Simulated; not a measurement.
# CoCa2N2, a composed functional: a self-consistent calculation at fixed positions

Program: an electronic-structure code (development build), plane waves with its own PAW datasets. The cell is a known structure type with other elements put in, then strained and with its atoms displaced. It was generated, and needn't be a real material.

## Input

Lengths are in Å, energies in eV and positions fractional. Keys for the starting density, mixing and convergence are left out.

```yaml
crystal:
  lattice:
    - [0.02088, 3.578446, -0.005217]
    - [3.587584, 0.02088, 0.006897]
    - [1.792459, 1.808568, -6.13971]
  atoms:
    - { symbol: Co, position: [0.981426, 0.038093, 0.002376], spin: 3.0 }
    - { symbol: Ca, position: [0.407703, 0.327525, 0.331031], spin: 0.0 }
    - { symbol: Ca, position: [0.585426, 0.679984, 0.696256], spin: 0.0 }
    - { symbol: "N", position: [0.15022, 0.154646, 0.717498], spin: 0.0 }
    - { symbol: "N", position: [0.796587, 0.901962, 0.318046], spin: 0.0 }
kpoints:
  mp_grid: { grid: [3, 3, 2], shift: [0, 0, 0] }
magnetization:
  spin_polarized: true
scf:
  occupations: { method: cold, width: 0.0678 }
hamiltonian:
  pseudopotentials: { kind: paw }
  xc:
    exchange: pbe
    correlation: pbe
    exx: { coeff: 0.26, omega: 0.263 }
basis:
  ecutwfc: 420
```

## Result

The hybrid ran on the mesh above. Its free energy and density were then corrected to a 5×5×3 mesh, by adding the change that a PBE run showed between the two meshes.

- Free energy: -9529.8787 eV per cell, -1905.9757 eV per atom (its zero depends on the PAW datasets)
- Valence electrons: 47
- k-points at the start of the run: 10
- Spin: collinear
- Total spin moment of the cell: about 2.9 μB

Electrons near each atom are the smooth valence density's integral over a sphere (radii in Å: Co 1.39, Ca 1.40, N 1.02). The spheres may overlap, only waves up to 11 Å⁻¹ are summed, and the values aren't ionic charges. The spin moments are the program's own, from other spheres that don't overlap.

| Atom | Electrons | Spin moment, μB |
|---|---|---|
| Co 1 | 16.94 | 2.23 |
| Ca 2 | 8.78 | 0.01 |
| Ca 3 | 8.67 | 0.01 |
| N 4 | 4.94 | 0.21 |
| N 5 | 4.86 | 0.20 |

Long-wave Fourier components of the smooth valence density, as its integral over the cell times exp(-iG·r), in electrons:

| h k l | d, Å | Re | Im |
|---|---|---|---|
| 0 0 1 | 6.141 | 5.71 | 0.65 |
| 0 1 0 | 3.447 | 12.7 | -4.00 |
| 0 1 1 | 3.440 | 8.43 | -3.51 |
| 1 0 1 | 3.438 | 17.1 | 1.77 |
| 1 0 0 | 3.433 | 5.94 | 1.89 |
| 0 0 2 | 3.070 | -0.79 | 2.33 |
| 0 1 -1 | 2.703 | 16.1 | -1.62 |
| 1 0 2 | 2.698 | 15.9 | -0.13 |
| 0 1 2 | 2.693 | 15.3 | -2.61 |
| 1 0 -1 | 2.690 | 14.1 | 0.72 |
| 1 1 1 | 2.548 | 26.3 | -3.10 |
| 1 -1 0 | 2.519 | 23.9 | 6.22 |
| 1 1 0 | 2.354 | 7.98 | -1.29 |
| 1 1 2 | 2.353 | 3.07 | -0.21 |

This state isn't known to be the ground state.
